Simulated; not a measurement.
# NNa2, a composed functional: a self-consistent calculation at fixed positions

Program: an electronic-structure code (development build), plane waves with its own PAW datasets. The cell is a crystal's, with a point defect. It was generated, and needn't be a real material.

## Input

Lengths are in Å, energies in eV and positions fractional. Keys for the starting density, mixing and convergence are left out.

```yaml
crystal:
  lattice:
    - [4.979787, -0.019809, -0.001805]
    - [-0.019809, 4.772266, 0.156051]
    - [-0.001805, 0.156051, 4.781421]
  atoms:
    - { symbol: "N", position: [0.941546, 0.992751, 0.057545] }
    - { symbol: Na, position: [0.547554, 0.048542, 0.039916] }
    - { symbol: Na, position: [0.010415, 0.985995, 0.494056] }
kpoints:
  mp_grid: { grid: [4, 4, 4], shift: [0.5, 0.0, 0.5] }
magnetization:
  spin_polarized: false
scf:
  occupations: { method: cold, width: 0.0147 }
  lower_state_search: "off"
hamiltonian:
  pseudopotentials: { kind: paw }
  xc: { exchange: { pbe: 0.53, b88: 0.47 }, correlation: pbe }
basis:
  ecutwfc: 420
```

## Result

- Free energy: -3355.6046 eV per cell, -1118.5349 eV per atom (its zero depends on the PAW datasets)
- Energy extrapolated to zero smearing: -3355.6042 eV per cell
- Valence electrons: 23
- k-points at the start of the run: 32
- Spin: not polarised

Electrons near each atom are the smooth valence density's integral over a sphere (radii in Å: N 1.02, Na 1.40). The spheres may overlap, only waves up to 11 Å⁻¹ are summed, and the values aren't ionic charges.

| Atom | Electrons |
|---|---|
| N 1 | 4.45 |
| Na 2 | 8.50 |
| Na 3 | 8.39 |

Long-wave Fourier components of the smooth valence density, as its integral over the cell times exp(-iG·r), in electrons:

| h k l | d, Å | Re | Im |
|---|---|---|---|
| 1 0 0 | 4.980 | 4.84 | 3.48 |
| 0 0 1 | 4.774 | 4.18 | -3.84 |
| 0 1 0 | 4.764 | 19.5 | -1.40 |
| 0 1 1 | 3.488 | 2.72 | -5.80 |
| 1 -1 0 | 3.457 | 3.63 | 0.15 |
| 1 0 -1 | 3.447 | -11.1 | 3.56 |
| 1 0 1 | 3.446 | -9.11 | 3.84 |
| 1 1 0 | 3.429 | 4.79 | 5.66 |
| 0 1 -1 | 3.267 | 3.40 | 0.75 |
| 1 -1 -1 | 2.865 | -10.3 | 1.62 |
| 1 1 1 | 2.849 | -7.61 | 4.69 |
| 1 -1 1 | 2.739 | -9.55 | 2.18 |
| 1 1 -1 | 2.725 | -10.3 | 4.44 |
| 2 0 0 | 2.490 | 13.0 | -2.40 |

This state isn't known to be the ground state.
